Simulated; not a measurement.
# Ba2CaMoO6, r2SCAN: a self-consistent calculation at fixed positions

Program: an electronic-structure code (development build), plane waves with its own PAW datasets. The cell is strained, with displaced atoms. It was generated, and needn't be a real material.

## Input

Lengths are in Å, energies in eV and positions fractional. Keys for the starting density, mixing and convergence are left out.

```yaml
crystal:
  lattice:
    - [0.059312, 4.182349, 4.242141]
    - [4.21087, 0.074445, 4.227009]
    - [4.151005, 4.107352, 0.134309]
  atoms:
    - { symbol: Ba, position: [0.258597, 0.247526, 0.233909] }
    - { symbol: Ba, position: [0.768919, 0.742755, 0.73651] }
    - { symbol: Ca, position: [0.9892, 0.005039, 0.00163] }
    - { symbol: Mo, position: [0.490917, 0.510604, 0.503822] }
    - { symbol: O, position: [0.758627, 0.285143, 0.245503] }
    - { symbol: O, position: [0.259642, 0.722864, 0.299504] }
    - { symbol: O, position: [0.255778, 0.755404, 0.710605] }
    - { symbol: O, position: [0.729985, 0.265718, 0.736755] }
    - { symbol: O, position: [0.260382, 0.268898, 0.748921] }
    - { symbol: O, position: [0.72485, 0.7458, 0.258788] }
kpoints:
  mp_grid: { grid: [4, 4, 4], shift: [0.0, 0.5, 0.5] }
magnetization:
  spin_polarized: false
scf:
  occupations: { method: fermi_dirac }
  lower_state_search: "off"
hamiltonian:
  pseudopotentials: { kind: paw }
  xc: r2scan
basis:
  ecutwfc: 500
```

## Result

- Free energy: -22142.9157 eV per cell, -2214.2916 eV per atom (its zero depends on the PAW datasets)
- Energy extrapolated to zero smearing: -22142.9157 eV per cell
- Valence electrons: 80
- k-points at the start of the run: 32
- Spin: not polarised

Electrons near each atom are the smooth valence density's integral over a sphere (radii in Å: Ba 1.40, Ca 1.40, Mo 1.40, O 0.95). The spheres may overlap, only waves up to 11 Å⁻¹ are summed, and the values aren't ionic charges.

| Atom | Electrons |
|---|---|
| Ba 1 | 7.37 |
| Ba 2 | 7.37 |
| Ca 3 | 8.96 |
| Mo 4 | 13.80 |
| O 5 | 5.73 |
| O 6 | 5.83 |
| O 7 | 5.78 |
| O 8 | 5.76 |
| O 9 | 5.74 |
| O 10 | 5.75 |

Long-wave Fourier components of the smooth valence density, as its integral over the cell times exp(-iG·r), in electrons:

| h k l | d, Å | Re | Im |
|---|---|---|---|
| 1 1 1 | 4.885 | -8.92 | 0.75 |
| 1 0 0 | 4.794 | -4.56 | -0.12 |
| 0 1 0 | 4.769 | -6.25 | 0.47 |
| 0 0 1 | 4.679 | -6.30 | 0.27 |
| 1 1 0 | 4.164 | 16.4 | -0.33 |
| 0 1 1 | 4.150 | 16.6 | -4.20 |
| 1 0 1 | 4.106 | 16.8 | 2.68 |
| 1 2 1 | 2.982 | 11.4 | 1.63 |
| 2 1 1 | 2.978 | 11.0 | -0.42 |
| 1 -1 0 | 2.920 | 10.5 | 0.82 |
| 1 1 2 | 2.917 | 11.3 | 0.54 |
| 1 0 -1 | 2.898 | 10.2 | 2.18 |
| 0 1 -1 | 2.872 | 10.3 | -4.21 |
| 2 2 1 | 2.553 | -1.79 | 0.98 |

This state isn't known to be the ground state.
